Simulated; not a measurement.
# Fe4N2, LDA with spin-orbit coupling: a self-consistent calculation at fixed positions

Program: an electronic-structure code (development build), plane waves with its own PAW datasets. The cell is a known structure type with other elements put in, at an estimated volume. It was generated, and needn't be a real material.

## Input

Lengths are in Å, energies in eV and positions fractional. Keys for the starting density, mixing and convergence are left out.

```yaml
crystal:
  lattice:
    - [2.875467, 0.0, 0.0]
    - [0.0, 4.641056, 0.0]
    - [0.0, 0.0, 4.377744]
  atoms:
    - { symbol: Fe, position: [0.0, 0.325, 0.261], spin: 4, spin_axis: [0.84086, 0.5064, -0.19107] }
    - { symbol: Fe, position: [0.5, 0.175, 0.761], spin: 4, spin_axis: [0.43413, -0.78839, 0.43587] }
    - { symbol: Fe, position: [0.0, 0.675, 0.739], spin: 4, spin_axis: [0.11646, 0.25273, 0.9605] }
    - { symbol: Fe, position: [0.5, 0.825, 0.239], spin: 4, spin_axis: [0.677, -0.72705, 0.11435] }
    - { symbol: "N", position: [0.0, 0.0, 0.0] }
    - { symbol: "N", position: [0.5, 0.5, 0.5] }
kpoints:
  mp_grid: { grid: [6, 4, 4], shift: [0.5, 0.0, 0.5] }
magnetization:
  noncollinear: true
  spin_orbit: true
scf:
  occupations: { method: fermi_dirac }
hamiltonian:
  pseudopotentials: { kind: paw_fr }
  xc: lda
basis:
  ecutwfc: 420
```

## Result

- Free energy: -18429.3533 eV per cell, -3071.5589 eV per atom (its zero depends on the PAW datasets)
- Energy extrapolated to zero smearing: -18429.2388 eV per cell
- Valence electrons: 74
- k-points at the start of the run: 96
- Spin: spinor wavefunctions
- Total spin moment of the cell: about (0.1, 4.7, -0.5) μB

Electrons near each atom are the smooth valence density's integral over a sphere (radii in Å: Fe 1.40, N 1.02). The spheres may overlap, only waves up to 11 Å⁻¹ are summed, and the values aren't ionic charges. The spin moments are the program's own, under a smooth weight round each atom that overlaps its neighbours', so an atom can show some of a neighbour's spin and they needn't add up to the total.

| Atom | Electrons | Spin moment (x, y, z), μB |
|---|---|---|
| Fe 1 | 16.42 | 0.03, 1.24, 0.57 |
| Fe 2 | 16.42 | 0.03, 1.08, -0.84 |
| Fe 3 | 16.42 | 0.03, 1.23, 0.59 |
| Fe 4 | 16.42 | 0.03, 1.07, -0.85 |
| N 5 | 5.11 | 0.01, 0.25, -0.08 |
| N 6 | 5.11 | 0.01, 0.26, 0.02 |

Long-wave Fourier components of the smooth valence density, as the integral over the cell of the density times exp(-iG·r), in electrons:

| h k l | d, Å | Re | Im |
|---|---|---|---|
| 0 1 1 | 3.185 | 8.24 | 0.00 |
| 0 1 -1 | 3.185 | 8.24 | 0.00 |
| 1 1 0 | 2.444 | -12.7 | 0.00 |
| 1 -1 0 | 2.444 | -12.7 | 0.00 |
| 1 0 1 | 2.403 | 2.59 | 0.00 |
| 1 0 -1 | 2.403 | 2.59 | 0.00 |
| 0 2 0 | 2.321 | -17.4 | 0.00 |
| 0 0 2 | 2.189 | -31.4 | 0.00 |
| 1 1 1 | 2.134 | -31.7 | 0.00 |
| 1 1 -1 | 2.134 | 31.7 | 0.00 |
| 1 -1 1 | 2.134 | 31.7 | 0.00 |
| 1 -1 -1 | 2.134 | -31.7 | 0.00 |
| 0 2 1 | 2.050 | 27.7 | 0.00 |
| 0 2 -1 | 2.050 | -27.7 | 0.00 |

This state isn't known to be the ground state.
